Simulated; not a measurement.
# Mg2Pd4Y4, PBE0: a self-consistent calculation at fixed positions

Program: an electronic-structure code (development build), plane waves with its own PAW datasets. The cell is a known structure type with other elements put in, at an estimated volume. It was generated, and needn't be a real material.

## Input

Lengths are in Å, energies in eV and positions fractional. Keys for the starting density, mixing and convergence are left out.

```yaml
crystal:
  lattice:
    - [7.72506, 0.0, 0.0]
    - [0.0, 7.72506, 0.0]
    - [0.0, 0.0, 3.855135]
  atoms:
    - { symbol: Mg, position: [0.0, 0.0, 0.0] }
    - { symbol: Mg, position: [0.5, 0.5, 0.0] }
    - { symbol: Pd, position: [0.36806, 0.86806, 0.0] }
    - { symbol: Pd, position: [0.13194, 0.36806, 0.0] }
    - { symbol: Pd, position: [0.63194, 0.13194, 0.0] }
    - { symbol: Pd, position: [0.86806, 0.63194, 0.0] }
    - { symbol: "Y", position: [0.16867, 0.66867, 0.5] }
    - { symbol: "Y", position: [0.33133, 0.16867, 0.5] }
    - { symbol: "Y", position: [0.83133, 0.33133, 0.5] }
    - { symbol: "Y", position: [0.66867, 0.83133, 0.5] }
kpoints:
  mp_grid: { grid: [1, 1, 3], shift: [0, 0, 0] }
magnetization:
  spin_polarized: false
scf:
  occupations: { method: fermi_dirac }
hamiltonian:
  pseudopotentials: { kind: paw }
  xc: pbe0
basis:
  ecutwfc: 420
```

## Result

The hybrid ran on the mesh above. Its free energy and density were then corrected to a 3×3×5 mesh, by adding the change that a PBE run showed between the two meshes.

- Free energy: -47159.0750 eV per cell, -4715.9075 eV per atom (its zero depends on the PAW datasets)
- Valence electrons: 136
- k-points at the start of the run: 2
- Spin: not polarised

Electrons near each atom are the smooth valence density's integral over a sphere (radii in Å: Mg 1.40, Pd 1.40, Y 1.40). The spheres may overlap, only waves up to 11 Å⁻¹ are summed, and the values aren't ionic charges.

| Atom | Electrons |
|---|---|
| Mg 1 | 8.90 |
| Mg 2 | 8.90 |
| Pd 3 | 17.39 |
| Pd 4 | 17.39 |
| Pd 5 | 17.39 |
| Pd 6 | 17.39 |
| Y 7 | 8.77 |
| Y 8 | 8.77 |
| Y 9 | 8.77 |
| Y 10 | 8.77 |

Long-wave Fourier components of the smooth valence density, as its integral over the cell times exp(-iG·r), in electrons:

| h k l | d, Å | Re | Im |
|---|---|---|---|
| 1 1 0 | 5.462 | -19.2 | 0.00 |
| 1 -1 0 | 5.462 | -19.2 | 0.00 |
| 0 2 0 | 3.862 | -3.01 | 0.00 |
| 2 0 0 | 3.862 | -3.01 | 0.00 |
| 0 0 1 | 3.855 | 44.4 | 0.00 |
| 1 2 0 | 3.455 | 20.2 | 0.00 |
| 1 -2 0 | 3.455 | -20.2 | 0.00 |
| 2 1 0 | 3.455 | -20.2 | 0.00 |
| 2 -1 0 | 3.455 | 20.2 | 0.00 |
| 1 1 1 | 3.150 | -2.42 | 0.00 |
| 1 1 -1 | 3.150 | -2.42 | 0.00 |
| 1 -1 1 | 3.150 | -2.42 | 0.00 |
| 1 -1 -1 | 3.150 | -2.42 | 0.00 |
| 2 2 0 | 2.731 | 19.0 | 0.00 |

This state isn't known to be the ground state.
